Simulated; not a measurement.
# S2KLu, a composed functional: a self-consistent calculation at fixed positions

Program: an electronic-structure code (development build), plane waves with its own PAW datasets. The cell is a crystal's, with a point defect. It was generated, and needn't be a real material.

## Input

Lengths are in Å, energies in eV and positions fractional. Keys for the starting density, mixing and convergence are left out.

```yaml
crystal:
  lattice:
    - [3.957387, 0.018646, 0.031518]
    - [-1.962546, 3.382824, -0.017631]
    - [-1.915125, 1.117402, 7.120188]
  atoms:
    - { symbol: S, position: [0.506966, 0.471383, 0.503825] }
    - { symbol: K, position: [0.938304, 0.981762, 0.987342] }
    - { symbol: S, position: [0.229908, 0.665438, 0.710091] }
    - { symbol: Lu, position: [0.769376, 0.137979, 0.3398] }
kpoints:
  mp_grid: { grid: [5, 5, 3], shift: [0.5, 0.0, 0.0] }
magnetization:
  spin_polarized: false
scf:
  occupations: { method: fermi_dirac, width: 0.1285 }
  lower_state_search: "off"
hamiltonian:
  pseudopotentials: { kind: paw }
  xc: { exchange: pbe, correlation: pbe }
basis:
  ecutwfc: 420
```

## Result

- Free energy: -18074.3901 eV per cell, -4518.5975 eV per atom (its zero depends on the PAW datasets)
- Energy extrapolated to zero smearing: -18074.3166 eV per cell
- Valence electrons: 46
- k-points at the start of the run: 38
- Spin: not polarised

Electrons near each atom are the smooth valence density's integral over a sphere (radii in Å: S 1.32, K 1.40, Lu 1.40). The spheres may overlap, only waves up to 11 Å⁻¹ are summed, and the values aren't ionic charges.

| Atom | Electrons |
|---|---|
| S 1 | 5.47 |
| K 2 | 7.95 |
| S 3 | 5.21 |
| Lu 4 | 23.00 |

Long-wave Fourier components of the smooth valence density, as its integral over the cell times exp(-iG·r), in electrons:

| h k l | d, Å | Re | Im |
|---|---|---|---|
| 0 0 1 | 7.136 | -11.0 | -13.5 |
| 0 0 2 | 3.568 | -2.07 | 16.4 |
| 1 0 0 | 3.396 | 4.58 | 17.2 |
| 1 -1 -1 | 3.354 | -0.39 | -13.3 |
| 0 1 0 | 3.351 | 12.5 | -11.0 |
| 1 -1 0 | 3.257 | -6.72 | 15.3 |
| 1 0 -1 | 3.256 | -11.0 | -5.88 |
| 0 1 1 | 3.232 | -11.6 | -2.95 |
| 1 0 1 | 2.907 | 22.2 | -7.72 |
| 0 1 -1 | 2.867 | 14.4 | 17.2 |
| 1 -1 -2 | 2.854 | 24.6 | 3.14 |
| 1 -1 1 | 2.683 | 17.7 | 2.76 |
| 1 0 -2 | 2.661 | 16.6 | -5.46 |
| 0 1 2 | 2.657 | 10.6 | 14.3 |

This state isn't known to be the ground state.
